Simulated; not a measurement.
# Sc3SnSi, PBE: a self-consistent calculation at fixed positions

Program: an electronic-structure code (development build), plane waves with its own PAW datasets. The cell is a known structure type with other elements put in, then strained and with its atoms displaced. It was generated, and needn't be a real material.

## Input

Lengths are in Å, energies in eV and positions fractional. Keys for the starting density, mixing and convergence are left out.

```yaml
crystal:
  lattice:
    - [4.726411, 0.021175, 0.044966]
    - [0.021175, 4.629394, 0.118884]
    - [0.044966, 0.118884, 4.773913]
  atoms:
    - { symbol: Sc, position: [0.944235, 0.477186, 0.540737] }
    - { symbol: Sc, position: [0.509684, 0.005529, 0.467554] }
    - { symbol: Sc, position: [0.503575, 0.497457, 0.001287] }
    - { symbol: Sn, position: [0.98643, 0.993491, 0.97603] }
    - { symbol: Si, position: [0.456043, 0.503255, 0.473498] }
kpoints:
  mp_grid: { grid: [4, 4, 4], shift: [0.0, 0.5, 0.0] }
magnetization:
  spin_polarized: false
scf:
  occupations: { method: methfessel_paxton, width: 0.2192 }
  lower_state_search: "off"
hamiltonian:
  pseudopotentials: { kind: paw }
  xc: pbe
basis:
  ecutwfc: 420
```

## Result

- Free energy: -13068.2917 eV per cell, -2613.6583 eV per atom (its zero depends on the PAW datasets)
- Energy extrapolated to zero smearing: -13068.2897 eV per cell
- Valence electrons: 51
- k-points at the start of the run: 32
- Spin: not polarised

Electrons near each atom are the smooth valence density's integral over a sphere (radii in Å: Sc 1.40, Sn 1.40, Si 1.40). The spheres may overlap, only waves up to 11 Å⁻¹ are summed, and the values aren't ionic charges.

| Atom | Electrons |
|---|---|
| Sc 1 | 9.81 |
| Sc 2 | 9.85 |
| Sc 3 | 9.79 |
| Sn 4 | 12.26 |
| Si 5 | 4.26 |

Long-wave Fourier components of the smooth valence density, as its integral over the cell times exp(-iG·r), in electrons:

| h k l | d, Å | Re | Im |
|---|---|---|---|
| 0 0 1 | 4.769 | 0.21 | 1.59 |
| 1 0 0 | 4.726 | -0.60 | 3.91 |
| 0 1 0 | 4.625 | -0.04 | -1.15 |
| 0 1 1 | 3.407 | 3.65 | -0.03 |
| 1 0 1 | 3.388 | 3.31 | 3.35 |
| 1 0 -1 | 3.326 | 4.62 | -6.08 |
| 1 1 0 | 3.319 | 4.38 | -1.16 |
| 1 -1 0 | 3.292 | 3.67 | -0.69 |
| 0 1 -1 | 3.239 | 3.08 | 2.83 |
| 1 1 1 | 2.789 | 24.1 | 3.66 |
| 1 -1 -1 | 2.739 | 23.3 | 0.25 |
| 1 -1 1 | 2.680 | 23.5 | 1.55 |
| 1 1 -1 | 2.663 | 21.7 | 1.98 |
| 0 0 2 | 2.384 | 20.6 | 1.53 |

This state isn't known to be the ground state.
